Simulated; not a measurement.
# Ca2Pt2O6, PBE: a self-consistent calculation at fixed positions

Program: an electronic-structure code (development build), plane waves with its own PAW datasets. The cell is strained, with displaced atoms. It was generated, and needn't be a real material.

## Input

Lengths are in Å, energies in eV and positions fractional. Keys for the starting density, mixing and convergence are left out.

```yaml
crystal:
  lattice:
    - [3.169743, 3.1e-05, -0.001212]
    - [1.584822, -5.024561, 0.001304]
    - [0.00285, 0.00283, -7.455328]
  atoms:
    - { symbol: Ca, position: [0.234822, 0.474972, 0.741726] }
    - { symbol: Ca, position: [0.737459, 0.485542, 0.258935] }
    - { symbol: Pt, position: [0.023922, 0.001499, 0.020812] }
    - { symbol: Pt, position: [0.930391, 0.015434, 0.499725] }
    - { symbol: O, position: [0.918135, 0.178301, 0.714964] }
    - { symbol: O, position: [0.087543, 0.849997, 0.254293] }
    - { symbol: O, position: [0.645242, 0.709206, 0.925307] }
    - { symbol: O, position: [0.36672, 0.255873, 0.427999] }
    - { symbol: O, position: [0.356143, 0.265524, 0.050098] }
    - { symbol: O, position: [0.571633, 0.769934, 0.515238] }
kpoints:
  mp_grid: { grid: [6, 4, 3], shift: [0.0, 0.5, 0.5] }
magnetization:
  spin_polarized: false
scf:
  occupations: { method: fermi_dirac }
  lower_state_search: "off"
hamiltonian:
  pseudopotentials: { kind: paw }
  xc: pbe
basis:
  ecutwfc: 420
```

## Result

- Free energy: -32082.6410 eV per cell, -3208.2641 eV per atom (its zero depends on the PAW datasets)
- Energy extrapolated to zero smearing: -32082.6279 eV per cell
- Valence electrons: 92
- k-points at the start of the run: 36
- Spin: not polarised

Electrons near each atom are the smooth valence density's integral over a sphere (radii in Å: Ca 1.40, Pt 1.40, O 0.95). The spheres may overlap, only waves up to 11 Å⁻¹ are summed, and the values aren't ionic charges.

| Atom | Electrons |
|---|---|
| Ca 1 | 8.72 |
| Ca 2 | 8.65 |
| Pt 3 | 17.07 |
| Pt 4 | 17.82 |
| O 5 | 5.81 |
| O 6 | 5.75 |
| O 7 | 5.54 |
| O 8 | 5.72 |
| O 9 | 5.62 |
| O 10 | 5.69 |

Long-wave Fourier components of the smooth valence density, as the integral over the cell of the density times exp(-iG·r), in electrons:

| h k l | d, Å | Re | Im |
|---|---|---|---|
| 0 0 1 | 7.455 | -2.77 | -3.40 |
| 0 1 0 | 5.025 | 17.9 | -4.15 |
| 0 1 -1 | 4.168 | -4.58 | 4.18 |
| 0 1 1 | 4.165 | 0.64 | -1.52 |
| 0 0 2 | 3.728 | 16.8 | -0.90 |
| 1 0 0 | 3.023 | 15.5 | 1.49 |
| 1 1 0 | 3.023 | 16.4 | -0.20 |
| 0 1 -2 | 2.995 | 30.6 | 5.19 |
| 0 1 2 | 2.993 | 23.2 | -3.46 |
| 1 0 1 | 2.802 | 3.41 | -5.16 |
| 1 1 1 | 2.802 | -3.16 | -6.85 |
| 1 1 -1 | 2.801 | 1.90 | -0.55 |
| 1 0 -1 | 2.800 | -0.53 | -5.43 |
| 0 2 0 | 2.512 | 8.27 | 1.22 |

This state isn't known to be the ground state.
